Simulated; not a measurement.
# IBi4O6Sn, r2SCAN with spin-orbit coupling: a self-consistent calculation at fixed positions

Program: an electronic-structure code (development build), plane waves with its own PAW datasets. The cell is a known structure type with other elements put in, at an estimated volume. It was generated, and needn't be a real material.

## Input

Lengths are in Å, energies in eV and positions fractional. Keys for the starting density, mixing and convergence are left out.

```yaml
crystal:
  lattice:
    - [2.760114, 4.780654, 0.0]
    - [-2.760114, 4.780654, 0.0]
    - [0.0, 0.0, 9.591789]
  atoms:
    - { symbol: I, position: [0.0, 0.0, 0.0] }
    - { symbol: Bi, position: [0.3333, 0.3334, 0.215] }
    - { symbol: Bi, position: [0.6666, 0.6667, 0.215] }
    - { symbol: Bi, position: [0.3333, 0.3334, 0.785] }
    - { symbol: Bi, position: [0.6667, 0.6667, 0.785] }
    - { symbol: O, position: [0.5, 0.5, 0.323] }
    - { symbol: O, position: [0.5, 0.0, 0.323] }
    - { symbol: O, position: [0.0, 0.5, 0.323] }
    - { symbol: O, position: [0.0, 0.5, 0.677] }
    - { symbol: O, position: [0.5, 0.0, 0.677] }
    - { symbol: O, position: [0.5, 0.5, 0.677] }
    - { symbol: Sn, position: [0.0, 0.0, 0.5] }
kpoints:
  mp_grid: { grid: [4, 4, 2], shift: [0.0, 0.0, 0.5] }
magnetization:
  noncollinear: true
  spin_orbit: true
scf:
  occupations: { method: fermi_dirac }
hamiltonian:
  pseudopotentials: { kind: paw_fr }
  xc: r2scan
basis:
  ecutwfc: 500
```

## Result

- Free energy: -66452.9396 eV per cell, -5537.7450 eV per atom (its zero depends on the PAW datasets)
- Energy extrapolated to zero smearing: -66452.8959 eV per cell
- Valence electrons: 127
- k-points at the start of the run: 10
- Spin: spinor wavefunctions, with every site's spin moment under 0.01 μB

Electrons near each atom are the smooth valence density's integral over a sphere (radii in Å: I 1.40, Bi 1.40, O 0.95, Sn 1.40). The spheres may overlap, only waves up to 11 Å⁻¹ are summed, and the values aren't ionic charges.

| Atom | Electrons |
|---|---|
| I 1 | 15.13 |
| Bi 2 | 13.70 |
| Bi 3 | 13.70 |
| Bi 4 | 13.70 |
| Bi 5 | 13.70 |
| O 6 | 5.91 |
| O 7 | 5.91 |
| O 8 | 5.91 |
| O 9 | 5.91 |
| O 10 | 5.91 |
| O 11 | 5.91 |
| Sn 12 | 11.82 |

Long-wave Fourier components of the smooth valence density, as its integral over the cell times exp(-iG·r), in electrons:

| h k l | d, Å | Re | Im |
|---|---|---|---|
| 0 0 1 | 9.592 | -0.48 | 0.00 |
| 0 0 2 | 4.796 | -35.5 | 0.00 |
| 0 1 0 | 4.781 | -8.75 | 0.01 |
| 1 0 0 | 4.781 | -8.74 | 0.00 |
| 1 1 0 | 4.781 | -8.74 | 0.00 |
| 0 1 1 | 4.279 | 2.68 | 0.00 |
| 0 1 -1 | 4.279 | 2.68 | 0.00 |
| 1 0 1 | 4.279 | 2.68 | 0.00 |
| 1 0 -1 | 4.279 | 2.68 | -0.01 |
| 1 1 1 | 4.279 | 2.68 | 0.00 |
| 1 1 -1 | 4.279 | 2.68 | 0.01 |
| 0 1 2 | 3.386 | 41.6 | 0.00 |
| 0 1 -2 | 3.386 | 41.6 | 0.00 |
| 1 0 2 | 3.386 | 41.6 | 0.00 |

A later search on this cell and these settings reached a lower state, so the state above isn't the ground state.
